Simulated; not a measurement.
# Ba3Cr2O8, r2SCAN: a self-consistent calculation at fixed positions

Program: an electronic-structure code (development build), plane waves with its own PAW datasets. The cell is strained, with displaced atoms. It was generated, and needn't be a real material.

## Input

Lengths are in Å, energies in eV and positions fractional. Keys for the starting density, mixing and convergence are left out.

```yaml
crystal:
  lattice:
    - [5.67967, 0.005227, 0.013105]
    - [-2.822097, 1.60586, 7.050479]
    - [-2.844361, -4.917151, 0.014219]
  atoms:
    - { symbol: Ba, position: [0.992684, 0.99017, 0.989415] }
    - { symbol: Ba, position: [0.427031, 0.61112, 0.223977] }
    - { symbol: Ba, position: [0.597793, 0.364948, 0.799106] }
    - { symbol: Cr, position: [0.813844, 0.206756, 0.395892], spin: 3.0 }
    - { symbol: Cr, position: [0.182959, 0.787178, 0.619566], spin: 3.0 }
    - { symbol: O, position: [0.647292, 0.960845, 0.338251] }
    - { symbol: O, position: [0.365563, 0.027141, 0.669849] }
    - { symbol: O, position: [0.473675, 0.672715, 0.737645] }
    - { symbol: O, position: [0.977646, 0.692129, 0.23518] }
    - { symbol: O, position: [0.954835, 0.673855, 0.756748] }
    - { symbol: O, position: [0.528281, 0.302672, 0.26429] }
    - { symbol: O, position: [0.048857, 0.300411, 0.286361] }
    - { symbol: O, position: [0.018829, 0.284119, 0.767552] }
kpoints:
  mp_grid: { grid: [4, 3, 4], shift: [0.5, 0.0, 0.0] }
magnetization:
  spin_polarized: true
scf:
  occupations: { method: fermi_dirac }
hamiltonian:
  pseudopotentials: { kind: paw }
  xc: r2scan
basis:
  ecutwfc: 500
```

## Result

- Free energy: -29219.5714 eV per cell, -2247.6593 eV per atom (its zero depends on the PAW datasets)
- Energy extrapolated to zero smearing: -29219.5136 eV per cell
- Valence electrons: 106
- k-points at the start of the run: 24
- Spin: collinear
- Total spin moment of the cell: about 2.0 μB

Electrons near each atom are the smooth valence density's integral over a sphere (radii in Å: Ba 1.40, Cr 1.40, O 0.95). The spheres may overlap, only waves up to 11 Å⁻¹ are summed, and the values aren't ionic charges. The spin moments are the program's own, from other spheres that don't overlap.

| Atom | Electrons | Spin moment, μB |
|---|---|---|
| Ba 1 | 7.39 | 0.00 |
| Ba 2 | 7.41 | 0.00 |
| Ba 3 | 7.44 | 0.00 |
| Cr 4 | 15.33 | 0.72 |
| Cr 5 | 14.63 | 1.00 |
| O 6 | 5.67 | -0.03 |
| O 7 | 5.71 | -0.04 |
| O 8 | 5.58 | -0.04 |
| O 9 | 5.61 | -0.01 |
| O 10 | 5.67 | -0.06 |
| O 11 | 5.64 | 0.00 |
| O 12 | 5.73 | -0.03 |
| O 13 | 5.66 | 0.00 |

Long-wave Fourier components of the smooth valence density, as its integral over the cell times exp(-iG·r), in electrons:

| h k l | d, Å | Re | Im |
|---|---|---|---|
| 0 1 0 | 7.064 | 1.80 | -0.70 |
| 0 0 1 | 4.796 | -14.6 | 1.36 |
| 1 0 -1 | 4.794 | -13.5 | -0.99 |
| 1 -1 0 | 4.778 | -13.9 | -0.05 |
| 1 0 0 | 4.472 | 8.24 | 1.48 |
| 1 -1 -1 | 4.464 | 4.59 | -0.99 |
| 0 1 -1 | 4.444 | 8.15 | 0.90 |
| 0 1 1 | 3.618 | -18.7 | 1.50 |
| 1 1 -1 | 3.605 | -16.1 | -0.48 |
| 1 -2 0 | 3.588 | -19.3 | 0.87 |
| 0 2 0 | 3.532 | -25.7 | -2.86 |
| 1 1 0 | 3.222 | 18.4 | 0.61 |
| 1 -2 -1 | 3.212 | 17.9 | 0.65 |
| 0 2 -1 | 3.196 | 14.5 | 0.67 |

This state isn't known to be the ground state.
